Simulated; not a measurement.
# I4Bi4, PBE: a self-consistent calculation at fixed positions

Program: an electronic-structure code (development build), plane waves with its own PAW datasets. The cell is strained, with displaced atoms. It was generated, and needn't be a real material.

## Input

Lengths are in Å, energies in eV and positions fractional. Keys for the starting density, mixing and convergence are left out.

```yaml
crystal:
  lattice:
    - [0.032173, 4.361944, -0.001721]
    - [7.293179, -2.128733, 0.010961]
    - [3.257881, 0.027264, -10.080563]
  atoms:
    - { symbol: I, position: [0.873904, 0.695755, 0.623688] }
    - { symbol: I, position: [0.187342, 0.296495, 0.385685] }
    - { symbol: Bi, position: [0.215723, 0.407785, 0.705869] }
    - { symbol: Bi, position: [0.766916, 0.607898, 0.278373] }
    - { symbol: Bi, position: [0.852438, 0.67111, 0.983252] }
    - { symbol: Bi, position: [0.181118, 0.361918, 0.012846] }
    - { symbol: I, position: [0.51511, 0.070543, 0.767961] }
    - { symbol: I, position: [0.459268, 0.933916, 0.226266] }
kpoints:
  mp_grid: { grid: [4, 3, 2], shift: [0.0, 0.0, 0.0] }
magnetization:
  spin_polarized: false
scf:
  occupations: { method: fermi_dirac }
  lower_state_search: "off"
hamiltonian:
  pseudopotentials: { kind: paw }
  xc: pbe
basis:
  ecutwfc: 420
```

## Result

- Free energy: -79639.7637 eV per cell, -9954.9705 eV per atom (its zero depends on the PAW datasets)
- Energy extrapolated to zero smearing: -79639.7616 eV per cell
- Valence electrons: 128
- k-points at the start of the run: 14
- Spin: not polarised

Electrons near each atom are the smooth valence density's integral over a sphere (radii in Å: I 1.40, Bi 1.40). The spheres may overlap, only waves up to 11 Å⁻¹ are summed, and the values aren't ionic charges.

| Atom | Electrons |
|---|---|
| I 1 | 15.09 |
| I 2 | 15.08 |
| Bi 3 | 12.69 |
| Bi 4 | 12.70 |
| Bi 5 | 12.79 |
| Bi 6 | 12.77 |
| I 7 | 15.06 |
| I 8 | 15.06 |

Long-wave Fourier components of the smooth valence density, as the integral over the cell of the density times exp(-iG·r), in electrons:

| h k l | d, Å | Re | Im |
|---|---|---|---|
| 0 0 1 | 10.085 | 2.23 | 0.81 |
| 0 1 0 | 6.958 | -17.3 | 1.90 |
| 0 1 1 | 6.779 | 6.39 | 1.67 |
| 0 1 -1 | 5.050 | -4.19 | 3.76 |
| 0 0 2 | 5.043 | -22.3 | -2.51 |
| 0 1 2 | 4.849 | -1.42 | 0.46 |
| 1 0 0 | 4.178 | 2.74 | -5.64 |
| 1 -1 0 | 4.146 | 8.83 | -4.74 |
| 1 0 1 | 3.993 | -3.77 | 5.66 |
| 1 -1 -1 | 3.963 | -11.1 | 4.59 |
| 1 0 -1 | 3.739 | -2.98 | -1.94 |
| 1 -1 1 | 3.718 | -3.93 | -2.83 |
| 0 2 1 | 3.651 | 19.2 | 2.20 |
| 0 1 -2 | 3.594 | -34.7 | -2.43 |

This state isn't known to be the ground state.
